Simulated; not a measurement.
# Zr4As2, r2SCAN with spin-orbit coupling: a self-consistent calculation at fixed positions

Program: an electronic-structure code (development build), plane waves with its own PAW datasets. The cell is a known structure type with other elements put in, then strained and with its atoms displaced. It was generated, and needn't be a real material.

## Input

Lengths are in Å, energies in eV and positions fractional. Keys for the starting density, mixing and convergence are left out.

```yaml
crystal:
  lattice:
    - [0.013052, 0.017385, 5.475992]
    - [3.403293, -3.388611, 2.73529]
    - [3.404989, 3.40336, -2.71899]
  atoms:
    - { symbol: Zr, position: [0.641731, 0.502793, 0.787522] }
    - { symbol: Zr, position: [0.142649, 0.179537, 0.49509] }
    - { symbol: Zr, position: [0.328764, 0.504118, 0.177026] }
    - { symbol: Zr, position: [0.832029, 0.818588, 0.482506] }
    - { symbol: As, position: [0.232265, 0.00944, 0.980186] }
    - { symbol: As, position: [0.745584, 0.012015, 0.033627] }
kpoints:
  mp_grid: { grid: [4, 4, 4], shift: [0.0, 0.0, 0.0] }
magnetization:
  noncollinear: true
  spin_orbit: true
scf:
  occupations: { method: fermi_dirac }
hamiltonian:
  pseudopotentials: { kind: paw_fr }
  xc: r2scan
basis:
  ecutwfc: 500
```

## Result

- Free energy: -26488.4560 eV per cell, -4414.7427 eV per atom (its zero depends on the PAW datasets)
- Energy extrapolated to zero smearing: -26488.3952 eV per cell
- Valence electrons: 78
- k-points at the start of the run: 36
- Spin: spinor wavefunctions, with every site's spin moment under 0.01 μB

Electrons near each atom are the smooth valence density's integral over a sphere (radii in Å: Zr 1.40, As 1.40). The spheres may overlap, only waves up to 11 Å⁻¹ are summed, and the values aren't ionic charges.

| Atom | Electrons |
|---|---|
| Zr 1 | 9.91 |
| Zr 2 | 9.95 |
| Zr 3 | 9.95 |
| Zr 4 | 9.95 |
| As 5 | 14.32 |
| As 6 | 14.36 |

Long-wave Fourier components of the smooth valence density, as its integral over the cell times exp(-iG·r), in electrons:

| h k l | d, Å | Re | Im |
|---|---|---|---|
| 0 0 1 | 4.825 | 13.0 | -1.69 |
| 0 1 0 | 4.804 | 14.8 | -1.27 |
| 1 0 0 | 4.280 | 1.13 | -0.05 |
| 1 1 0 | 4.277 | 1.95 | -0.06 |
| 1 0 -1 | 4.257 | -3.01 | -0.62 |
| 1 1 -1 | 4.254 | -4.68 | 0.40 |
| 0 1 -1 | 3.405 | 10.7 | 0.50 |
| 0 1 1 | 3.404 | 11.6 | -3.19 |
| 2 1 -1 | 2.738 | 1.97 | -0.65 |
| 1 0 1 | 2.674 | -10.9 | -2.66 |
| 1 1 1 | 2.673 | 19.0 | 2.45 |
| 1 -1 0 | 2.662 | 15.9 | 1.45 |
| 1 2 0 | 2.659 | -14.3 | -1.25 |
| 1 0 -2 | 2.657 | 10.3 | -2.46 |

This state isn't known to be the ground state.
